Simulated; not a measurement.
# SbCl5BrRb2, PBE: a self-consistent calculation at fixed positions

Program: an electronic-structure code (development build), plane waves with its own PAW datasets. The cell is a crystal's, with a point defect. It was generated, and needn't be a real material.

## Input

Lengths are in Å, energies in eV and positions fractional. Keys for the starting density, mixing and convergence are left out.

```yaml
crystal:
  lattice:
    - [0.133498, 4.959786, 5.127658]
    - [5.415545, -0.125019, 5.386175]
    - [5.169272, 4.97203, 0.121254]
  atoms:
    - { symbol: Sb, position: [0.000537, 0.017212, 0.987789] }
    - { symbol: Cl, position: [0.765502, 0.239529, 0.244922] }
    - { symbol: Cl, position: [0.221789, 0.759781, 0.251336] }
    - { symbol: Cl, position: [0.237038, 0.764902, 0.767974] }
    - { symbol: Cl, position: [0.762342, 0.233966, 0.757133] }
    - { symbol: Cl, position: [0.234386, 0.233015, 0.773605] }
    - { symbol: Br, position: [0.772608, 0.767149, 0.234339] }
    - { symbol: Rb, position: [0.259816, 0.250769, 0.238882] }
    - { symbol: Rb, position: [0.727271, 0.745929, 0.74982] }
kpoints:
  mp_grid: { grid: [3, 3, 3], shift: [0.0, 0.5, 0.5] }
magnetization:
  spin_polarized: false
scf:
  occupations: { method: fermi_dirac, width: 0.095 }
  lower_state_search: "off"
hamiltonian:
  pseudopotentials: { kind: paw }
  xc: pbe
basis:
  ecutwfc: 420
```

## Result

- Free energy: -21210.7685 eV per cell, -2356.7521 eV per atom (its zero depends on the PAW datasets)
- Energy extrapolated to zero smearing: -21210.7211 eV per cell
- Valence electrons: 75
- k-points at the start of the run: 14
- Spin: not polarised

Electrons near each atom are the smooth valence density's integral over a sphere (radii in Å: Sb 1.40, Cl 1.28, Br 1.40, Rb 1.40). The spheres may overlap, only waves up to 11 Å⁻¹ are summed, and the values aren't ionic charges.

| Atom | Electrons |
|---|---|
| Sb 1 | 13.27 |
| Cl 2 | 6.22 |
| Cl 3 | 6.24 |
| Cl 4 | 6.23 |
| Cl 5 | 6.26 |
| Cl 6 | 6.27 |
| Br 7 | 6.17 |
| Rb 8 | 7.44 |
| Rb 9 | 7.44 |

Long-wave Fourier components of the smooth valence density, as its integral over the cell times exp(-iG·r), in electrons:

| h k l | d, Å | Re | Im |
|---|---|---|---|
| 0 1 0 | 6.182 | 15.6 | -1.55 |
| 1 1 1 | 5.983 | 16.4 | -0.71 |
| 0 0 1 | 5.810 | 15.4 | 1.10 |
| 1 0 0 | 5.790 | 14.9 | -0.37 |
| 0 1 1 | 5.214 | 9.78 | -0.75 |
| 1 1 0 | 5.185 | 10.7 | -1.30 |
| 1 0 1 | 5.026 | 9.68 | -1.41 |
| 1 2 1 | 3.817 | 12.3 | 1.15 |
| 1 -1 0 | 3.656 | 11.1 | 0.90 |
| 0 1 -1 | 3.656 | 12.1 | -2.60 |
| 1 1 2 | 3.582 | 10.7 | 1.81 |
| 2 1 1 | 3.563 | 12.0 | -0.08 |
| 1 0 -1 | 3.550 | 12.0 | -0.52 |
| 0 2 1 | 3.223 | 9.08 | -1.79 |

This state isn't known to be the ground state.
